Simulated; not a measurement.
# Te2Ti, a composed functional: a self-consistent calculation at fixed positions

Program: an electronic-structure code (development build), plane waves with its own PAW datasets. The cell is a known structure type with other elements put in, then strained and with its atoms displaced. It was generated, and needn't be a real material.

## Input

Lengths are in Å, energies in eV and positions fractional. Keys for the starting density, mixing and convergence are left out.

```yaml
crystal:
  lattice:
    - [4.345288, 0.016041, -0.02359]
    - [-2.158752, 3.786426, 0.016822]
    - [-0.024908, 0.006129, 4.512016]
  atoms:
    - { symbol: Te, position: [0.371657, 0.671397, 0.50688] }
    - { symbol: Te, position: [0.652209, 0.328801, 0.492527] }
    - { symbol: Ti, position: [0.966044, 0.987527, 0.960194] }
kpoints:
  mp_grid: { grid: [5, 5, 4], shift: [0.0, 0.0, 0.5] }
magnetization:
  spin_polarized: false
scf:
  occupations: { method: fermi_dirac }
  lower_state_search: "off"
hamiltonian:
  pseudopotentials: { kind: paw }
  xc: { exchange: { slater: 0.23, pbe: 0.77 }, correlation: pbesol }
basis:
  ecutwfc: 420
```

## Result

- Free energy: -16363.0566 eV per cell, -5454.3522 eV per atom (its zero depends on the PAW datasets)
- Energy extrapolated to zero smearing: -16362.9482 eV per cell
- Valence electrons: 44
- k-points at the start of the run: 50
- Spin: not polarised

Electrons near each atom are the smooth valence density's integral over a sphere (radii in Å: Te 1.40, Ti 1.40). The spheres may overlap, only waves up to 11 Å⁻¹ are summed, and the values aren't ionic charges.

| Atom | Electrons |
|---|---|
| Te 1 | 14.57 |
| Te 2 | 14.56 |
| Ti 3 | 10.51 |

Long-wave Fourier components of the smooth valence density, as its integral over the cell times exp(-iG·r), in electrons:

| h k l | d, Å | Re | Im |
|---|---|---|---|
| 0 0 1 | 4.512 | -15.5 | 2.30 |
| 0 1 0 | 3.794 | -2.13 | 0.69 |
| 1 0 0 | 3.783 | -5.84 | 2.90 |
| 1 -1 0 | 3.759 | 0.01 | 1.79 |
| 1 0 -1 | 2.910 | 18.0 | -1.11 |
| 0 1 1 | 2.908 | 14.6 | 2.33 |
| 1 -1 -1 | 2.903 | 14.6 | -1.41 |
| 0 1 -1 | 2.900 | 16.3 | -1.26 |
| 1 0 1 | 2.887 | 18.3 | 2.30 |
| 1 -1 1 | 2.873 | 12.5 | 2.24 |
| 0 0 2 | 2.256 | 18.8 | 2.76 |
| 1 1 0 | 2.193 | 18.5 | 0.57 |
| 1 -2 0 | 2.179 | 18.8 | -0.68 |
| 2 -1 0 | 2.172 | 17.7 | -0.04 |

This state isn't known to be the ground state.
